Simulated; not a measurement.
# F6AgIr, PBE: a self-consistent calculation at fixed positions

Program: an electronic-structure code (development build), plane waves with its own PAW datasets. The cell is a known structure type with other elements put in, then strained and with its atoms displaced. It was generated, and needn't be a real material.

## Input

Lengths are in Å, energies in eV and positions fractional. Keys for the starting density, mixing and convergence are left out.

```yaml
crystal:
  lattice:
    - [4.979078, 0.016477, -0.035215]
    - [-2.405164, 4.304266, 0.035453]
    - [0.02387, -2.5519, 4.638309]
  atoms:
    - { symbol: F, position: [0.249012, 0.803706, 0.71356] }
    - { symbol: F, position: [0.772673, 0.126595, 0.256472] }
    - { symbol: F, position: [0.584563, 0.432789, 0.709298] }
    - { symbol: F, position: [0.413969, 0.590961, 0.284767] }
    - { symbol: F, position: [0.867839, 0.121354, 0.72798] }
    - { symbol: F, position: [0.181585, 0.921442, 0.275727] }
    - { symbol: Ag, position: [0.011097, 0.981819, 0.002609] }
    - { symbol: Ir, position: [0.527441, 0.996279, 0.51172] }
kpoints:
  mp_grid: { grid: [4, 5, 4], shift: [0.5, 0.5, 0.5] }
magnetization:
  spin_polarized: false
scf:
  occupations: { method: fermi_dirac }
  lower_state_search: "off"
hamiltonian:
  pseudopotentials: { kind: paw }
  xc: pbe
basis:
  ecutwfc: 420
```

## Result

- Free energy: -24366.1461 eV per cell, -3045.7683 eV per atom (its zero depends on the PAW datasets)
- Energy extrapolated to zero smearing: -24366.0297 eV per cell
- Valence electrons: 78
- k-points at the start of the run: 40
- Spin: not polarised

Electrons near each atom are the smooth valence density's integral over a sphere (radii in Å: F 0.96, Ag 1.40, Ir 1.40). The spheres may overlap, only waves up to 11 Å⁻¹ are summed, and the values aren't ionic charges.

| Atom | Electrons |
|---|---|
| F 1 | 6.77 |
| F 2 | 6.81 |
| F 3 | 6.81 |
| F 4 | 7.02 |
| F 5 | 6.91 |
| F 6 | 6.86 |
| Ag 7 | 18.54 |
| Ir 8 | 18.36 |

Long-wave Fourier components of the smooth valence density, as its integral over the cell times exp(-iG·r), in electrons:

| h k l | d, Å | Re | Im |
|---|---|---|---|
| 0 0 1 | 4.649 | -3.87 | 0.52 |
| 1 0 0 | 4.207 | -0.11 | -0.13 |
| 1 -1 0 | 4.114 | -1.05 | 2.88 |
| 0 1 -1 | 4.027 | 0.47 | 3.38 |
| 0 1 0 | 3.787 | 31.1 | 2.76 |
| 1 0 -1 | 3.619 | 30.4 | -1.25 |
| 1 -1 1 | 3.594 | 29.4 | -6.09 |
| 1 0 1 | 2.782 | 18.4 | -1.50 |
| 1 -1 -1 | 2.739 | 16.3 | -1.93 |
| 0 1 -2 | 2.616 | 16.2 | 2.40 |
| 1 1 -1 | 2.509 | 12.6 | -0.60 |
| 2 -1 0 | 2.489 | 3.92 | -2.01 |
| 1 -2 1 | 2.461 | -0.02 | -6.91 |
| 0 1 1 | 2.423 | 5.21 | -2.22 |

This state isn't known to be the ground state.
